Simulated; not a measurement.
# IrO6Bi2Sr, a composed functional: a self-consistent calculation at fixed positions

Program: an electronic-structure code (development build), plane waves with its own PAW datasets. The cell is disordered. It was generated, and needn't be a real material.

## Input

Lengths are in Å, energies in eV and positions fractional. Keys for the starting density, mixing and convergence are left out.

```yaml
crystal:
  lattice:
    - [5.899057, 0.544957, 0.52713]
    - [-0.412627, 5.166389, 1.095386]
    - [0.072906, 0.226491, 4.660176]
  atoms:
    - { symbol: Ir, position: [0.525906, 0.95313, 0.784743] }
    - { symbol: O, position: [0.101589, 0.528118, 0.559901] }
    - { symbol: O, position: [0.150579, 0.150968, 0.93695] }
    - { symbol: O, position: [0.733907, 0.306455, 0.824617] }
    - { symbol: O, position: [0.791129, 0.652292, 0.689083] }
    - { symbol: O, position: [0.206775, 0.126999, 0.325241] }
    - { symbol: O, position: [0.057875, 0.887884, 0.628958] }
    - { symbol: Bi, position: [0.040927, 0.543195, 0.061084] }
    - { symbol: Bi, position: [0.822034, 0.982447, 0.2431] }
    - { symbol: Sr, position: [0.520588, 0.477646, 0.320415] }
kpoints:
  mp_grid: { grid: [3, 4, 4], shift: [0.5, 0.5, 0.5] }
magnetization:
  spin_polarized: false
scf:
  occupations: { method: methfessel_paxton, width: 0.0412 }
  lower_state_search: "off"
hamiltonian:
  pseudopotentials: { kind: paw }
  xc: { exchange: r2scan, correlation: pbe }
basis:
  ecutwfc: 500
```

## Result

- Free energy: -43711.4496 eV per cell, -4371.1450 eV per atom (its zero depends on the PAW datasets)
- Energy extrapolated to zero smearing: -43711.4496 eV per cell
- Valence electrons: 93
- k-points at the start of the run: 24
- Spin: not polarised

Electrons near each atom are the smooth valence density's integral over a sphere (radii in Å: Ir 1.40, O 0.95, Bi 1.40, Sr 1.40). The spheres may overlap, only waves up to 11 Å⁻¹ are summed, and the values aren't ionic charges.

| Atom | Electrons |
|---|---|
| Ir 1 | 15.66 |
| O 2 | 5.52 |
| O 3 | 5.47 |
| O 4 | 5.52 |
| O 5 | 5.54 |
| O 6 | 5.45 |
| O 7 | 5.46 |
| Bi 8 | 12.77 |
| Bi 9 | 12.84 |
| Sr 10 | 8.11 |

Long-wave Fourier components of the smooth valence density, as its integral over the cell times exp(-iG·r), in electrons:

| h k l | d, Å | Re | Im |
|---|---|---|---|
| 1 0 0 | 5.912 | 10.4 | 7.03 |
| 0 1 0 | 5.125 | 7.24 | 2.88 |
| 0 0 1 | 4.490 | 4.80 | 4.71 |
| 0 1 1 | 3.897 | -5.82 | 0.21 |
| 1 1 0 | 3.879 | -13.9 | 6.02 |
| 1 -1 0 | 3.867 | -3.85 | 1.59 |
| 1 0 1 | 3.770 | 0.47 | -7.30 |
| 1 0 -1 | 3.409 | 5.43 | 8.94 |
| 1 1 1 | 3.402 | 1.59 | -14.4 |
| 1 -1 -1 | 3.123 | -15.7 | 21.0 |
| 0 1 -1 | 3.022 | 5.45 | -8.59 |
| 2 0 0 | 2.956 | 6.89 | -14.3 |
| 1 -1 1 | 2.769 | -2.61 | -11.6 |
| 1 1 -1 | 2.620 | -13.1 | 6.26 |

This state isn't known to be the ground state.
